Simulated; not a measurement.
# I3CsGe, PBE: a self-consistent calculation at fixed positions

Program: an electronic-structure code (development build), plane waves with its own PAW datasets. The cell matches entry 4123710 of the Crystallography Open Database, at 1.021 times its volume per atom.

## Input

Lengths are in Å, energies in eV and positions fractional. Keys for the starting density, mixing and convergence are left out.

```yaml
crystal:
  lattice:
    - [4.20862891, 2.42984849, 3.5615891]
    - [-4.20862891, 2.42984849, 3.5615891]
    - [0.0, -4.85970705, 3.5615891]
  atoms:
    - { symbol: I, position: [0.50693, 0.99874, 0.50693] }
    - { symbol: I, position: [0.50693, 0.50693, 0.99874] }
    - { symbol: I, position: [0.99874, 0.50693, 0.50693] }
    - { symbol: Cs, position: [0.01, 0.01, 0.01] }
    - { symbol: Ge, position: [0.53943, 0.53943, 0.53943] }
kpoints:
  mp_grid: { grid: [3, 3, 3], shift: [0.5, 0.5, 0.5] }
magnetization:
  spin_polarized: false
scf:
  occupations: { method: fermi_dirac }
  lower_state_search: "off"
hamiltonian:
  pseudopotentials: { kind: paw }
  xc: pbe
basis:
  ecutwfc: 420
```

## Result

- Free energy: -32508.5703 eV per cell, -6501.7141 eV per atom (its zero depends on the PAW datasets)
- Energy extrapolated to zero smearing: -32508.5696 eV per cell
- Valence electrons: 74
- k-points at the start of the run: 6
- Spin: not polarised

Electrons near each atom are the smooth valence density's integral over a sphere (radii in Å: I 1.40, Cs 1.40, Ge 1.40). The spheres may overlap, only waves up to 11 Å⁻¹ are summed, and the values aren't ionic charges.

| Atom | Electrons |
|---|---|
| I 1 | 15.10 |
| I 2 | 15.10 |
| I 3 | 15.10 |
| Cs 4 | 6.65 |
| Ge 5 | 12.55 |

Long-wave Fourier components of the smooth valence density, as its integral over the cell times exp(-iG·r), in electrons:

| h k l | d, Å | Re | Im |
|---|---|---|---|
| 0 0 1 | 6.022 | -20.2 | 4.02 |
| 0 1 0 | 6.022 | -20.2 | 4.02 |
| 1 0 0 | 6.022 | -20.2 | 4.02 |
| 0 1 1 | 4.309 | 1.85 | -6.19 |
| 1 0 1 | 4.309 | 1.85 | -6.19 |
| 1 1 0 | 4.309 | 1.85 | -6.19 |
| 1 0 -1 | 4.209 | 3.23 | 0.00 |
| 1 -1 0 | 4.209 | 3.23 | 0.00 |
| 0 1 -1 | 4.209 | 3.23 | 0.00 |
| 1 1 1 | 3.562 | 30.8 | 3.58 |
| 1 -1 1 | 3.450 | 27.7 | 1.39 |
| 1 -1 -1 | 3.450 | 27.7 | -1.39 |
| 1 1 -1 | 3.450 | 27.7 | 1.39 |
| 0 0 2 | 3.011 | 41.8 | -6.49 |

This state isn't known to be the ground state.
